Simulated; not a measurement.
# Hf2Ge12Fe12, r2SCAN: a self-consistent calculation at fixed positions

Program: an electronic-structure code (development build), plane waves with its own PAW datasets. The cell is a slab in vacuum. It was generated, and needn't be a real material.

## Input

Lengths are in Å, energies in eV and positions fractional. Keys for the starting density, mixing and convergence are left out.

```yaml
crystal:
  lattice:
    - [8.158714, 0.0, 0.0]
    - [0.185644, 5.221537, 0.0]
    - [0.0, 0.0, 19.831725]
  atoms:
    - { symbol: Hf, position: [0.008761, 0.191824, 0.094579] }
    - { symbol: Hf, position: [0.996794, 0.683204, 0.311477] }
    - { symbol: Ge, position: [0.492855, 0.722166, 0.167455] }
    - { symbol: Ge, position: [0.501381, 0.179197, 0.378575] }
    - { symbol: Ge, position: [0.493969, 0.696537, 0.024431] }
    - { symbol: Ge, position: [0.504875, 0.197415, 0.234266] }
    - { symbol: Ge, position: [0.001533, 0.696742, 0.166658] }
    - { symbol: Ge, position: [0.000246, 0.159676, 0.386499] }
    - { symbol: Ge, position: [0.98842, 0.711867, 0.022093] }
    - { symbol: Ge, position: [0.999804, 0.211341, 0.237085] }
    - { symbol: Ge, position: [0.330848, 0.203968, 0.092174] }
    - { symbol: Ge, position: [0.335707, 0.683011, 0.3097] }
    - { symbol: Ge, position: [0.660363, 0.181609, 0.090841] }
    - { symbol: Ge, position: [0.645962, 0.684837, 0.310712] }
    - { symbol: Fe, position: [0.250916, 0.939477, 0.200284] }
    - { symbol: Fe, position: [0.250139, 0.435733, 0.421612] }
    - { symbol: Fe, position: [0.23544, 0.696742, 0.090227] }
    - { symbol: Fe, position: [0.240252, 0.172837, 0.313487] }
    - { symbol: Fe, position: [0.253642, 0.467912, 0.20112] }
    - { symbol: Fe, position: [0.237435, 0.911366, 0.414367] }
    - { symbol: Fe, position: [0.743945, 0.451138, 0.197327] }
    - { symbol: Fe, position: [0.757517, 0.922492, 0.417995] }
    - { symbol: Fe, position: [0.751506, 0.693018, 0.090883] }
    - { symbol: Fe, position: [0.757331, 0.181884, 0.310302] }
    - { symbol: Fe, position: [0.753304, 0.951184, 0.204137] }
    - { symbol: Fe, position: [0.751967, 0.407647, 0.417817] }
kpoints:
  mp_grid: { grid: [3, 4, 1], shift: [0.5, 0.0, 0.0] }
magnetization:
  spin_polarized: false
scf:
  occupations: { method: fermi_dirac, width: 0.0106 }
  lower_state_search: "off"
hamiltonian:
  pseudopotentials: { kind: paw }
  xc: r2scan
basis:
  ecutwfc: 500
```

## Result

- Free energy: -136912.7935 eV per cell, -5265.8767 eV per atom (its zero depends on the PAW datasets)
- Energy extrapolated to zero smearing: -136912.7815 eV per cell
- Valence electrons: 412
- k-points at the start of the run: 7
- Spin: not polarised

Electrons near each atom are the smooth valence density's integral over a sphere (radii in Å: Hf 1.40, Ge 1.40, Fe 1.40). The spheres may overlap, only waves up to 11 Å⁻¹ are summed, and the values aren't ionic charges.

| Atom | Electrons |
|---|---|
| Hf 1 | 23.81 |
| Hf 2 | 23.75 |
| Ge 3 | 13.17 |
| Ge 4 | 13.03 |
| Ge 5 | 12.69 |
| Ge 6 | 13.10 |
| Ge 7 | 13.30 |
| Ge 8 | 13.27 |
| Ge 9 | 12.91 |
| Ge 10 | 13.27 |
| Ge 11 | 12.96 |
| Ge 12 | 13.12 |
| Ge 13 | 12.87 |
| Ge 14 | 13.01 |
| Fe 15 | 16.08 |
| Fe 16 | 15.44 |
| Fe 17 | 15.87 |
| Fe 18 | 15.97 |
| Fe 19 | 16.05 |
| Fe 20 | 15.62 |
| Fe 21 | 15.98 |
| Fe 22 | 15.52 |
| Fe 23 | 15.84 |
| Fe 24 | 16.04 |
| Fe 25 | 16.02 |
| Fe 26 | 15.54 |

Long-wave Fourier components of the smooth valence density, as its integral over the cell times exp(-iG·r), in electrons:

| h k l | d, Å | Re | Im |
|---|---|---|---|
| 0 0 1 | 19.832 | 26.7 | -291 |
| 0 0 2 | 9.916 | -56.4 | -10.0 |
| 1 0 0 | 8.154 | 25.0 | -1.72 |
| 1 0 1 | 7.541 | 1.91 | -18.0 |
| 1 0 -1 | 7.541 | 4.39 | 16.0 |
| 0 0 3 | 6.611 | 16.3 | -75.8 |
| 1 0 2 | 6.298 | -2.10 | -0.92 |
| 1 0 -2 | 6.298 | 0.98 | 0.54 |
| 0 1 0 | 5.221 | 5.09 | 5.73 |
| 1 0 3 | 5.135 | 4.49 | -9.08 |
| 1 0 -3 | 5.135 | 8.40 | 11.0 |
| 0 1 1 | 5.049 | -14.5 | 22.1 |
| 0 1 -1 | 5.049 | -5.80 | 34.3 |
| 0 0 4 | 4.958 | -48.8 | -5.40 |

This state isn't known to be the ground state.
